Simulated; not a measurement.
# Tl6Ag4Cs2, PBE: a self-consistent calculation at fixed positions

Program: an electronic-structure code (development build), plane waves with its own PAW datasets. The cell is a known structure type with other elements put in, at an estimated volume. It was generated, and needn't be a real material.

## Input

Lengths are in Å, energies in eV and positions fractional. Keys for the starting density, mixing and convergence are left out.

```yaml
crystal:
  lattice:
    - [4.984476, 6.238068, 0.0]
    - [4.984476, -6.238068, 0.0]
    - [0.0, 0.0, -5.762159]
  atoms:
    - { symbol: Tl, position: [0.5975, 0.8369, 0.75] }
    - { symbol: Tl, position: [0.4025, 0.1631, 0.25] }
    - { symbol: Tl, position: [0.8369, 0.5975, 0.25] }
    - { symbol: Tl, position: [0.1631, 0.4025, 0.75] }
    - { symbol: Tl, position: [0.1203, 0.8797, 0.75] }
    - { symbol: Tl, position: [0.8797, 0.1203, 0.25] }
    - { symbol: Ag, position: [0.851, 0.851, 0.0] }
    - { symbol: Ag, position: [0.149, 0.149, 0.5] }
    - { symbol: Ag, position: [0.149, 0.149, 0.0] }
    - { symbol: Ag, position: [0.851, 0.851, 0.5] }
    - { symbol: Cs, position: [0.6723, 0.3277, 0.75] }
    - { symbol: Cs, position: [0.3277, 0.6723, 0.25] }
kpoints:
  mp_grid: { grid: [3, 3, 3], shift: [0.5, 0.5, 0.5] }
magnetization:
  spin_polarized: false
scf:
  occupations: { method: fermi_dirac }
  lower_state_search: "off"
hamiltonian:
  pseudopotentials: { kind: paw }
  xc: pbe
basis:
  ecutwfc: 420
```

## Result

- Free energy: -110360.6387 eV per cell, -9196.7199 eV per atom (its zero depends on the PAW datasets)
- Energy extrapolated to zero smearing: -110360.5340 eV per cell
- Valence electrons: 172
- k-points at the start of the run: 8
- Spin: not polarised

Electrons near each atom are the smooth valence density's integral over a sphere (radii in Å: Tl 1.40, Ag 1.40, Cs 1.40). The spheres may overlap, only waves up to 11 Å⁻¹ are summed, and the values aren't ionic charges.

| Atom | Electrons |
|---|---|
| Tl 1 | 11.47 |
| Tl 2 | 11.47 |
| Tl 3 | 11.47 |
| Tl 4 | 11.47 |
| Tl 5 | 11.58 |
| Tl 6 | 11.58 |
| Ag 7 | 18.52 |
| Ag 8 | 18.52 |
| Ag 9 | 18.52 |
| Ag 10 | 18.52 |
| Cs 11 | 6.70 |
| Cs 12 | 6.70 |

Long-wave Fourier components of the smooth valence density, as its integral over the cell times exp(-iG·r), in electrons:

| h k l | d, Å | Re | Im |
|---|---|---|---|
| 0 1 0 | 7.788 | 45.2 | 0.00 |
| 1 0 0 | 7.788 | 45.2 | 0.00 |
| 1 -1 0 | 6.238 | 65.0 | 0.00 |
| 1 1 0 | 4.984 | -24.6 | 0.00 |
| 0 1 1 | 4.632 | -9.32 | 0.00 |
| 0 1 -1 | 4.632 | 9.32 | 0.00 |
| 1 0 1 | 4.632 | 9.32 | 0.00 |
| 1 0 -1 | 4.632 | -9.32 | 0.00 |
| 1 -1 1 | 4.233 | -10.1 | 0.00 |
| 1 -1 -1 | 4.233 | 10.1 | 0.00 |
| 0 2 0 | 3.894 | -23.8 | 0.00 |
| 2 0 0 | 3.894 | -23.8 | 0.00 |
| 1 -2 0 | 3.838 | 36.9 | 0.00 |
| 2 -1 0 | 3.838 | 36.9 | 0.00 |

This state isn't known to be the ground state.
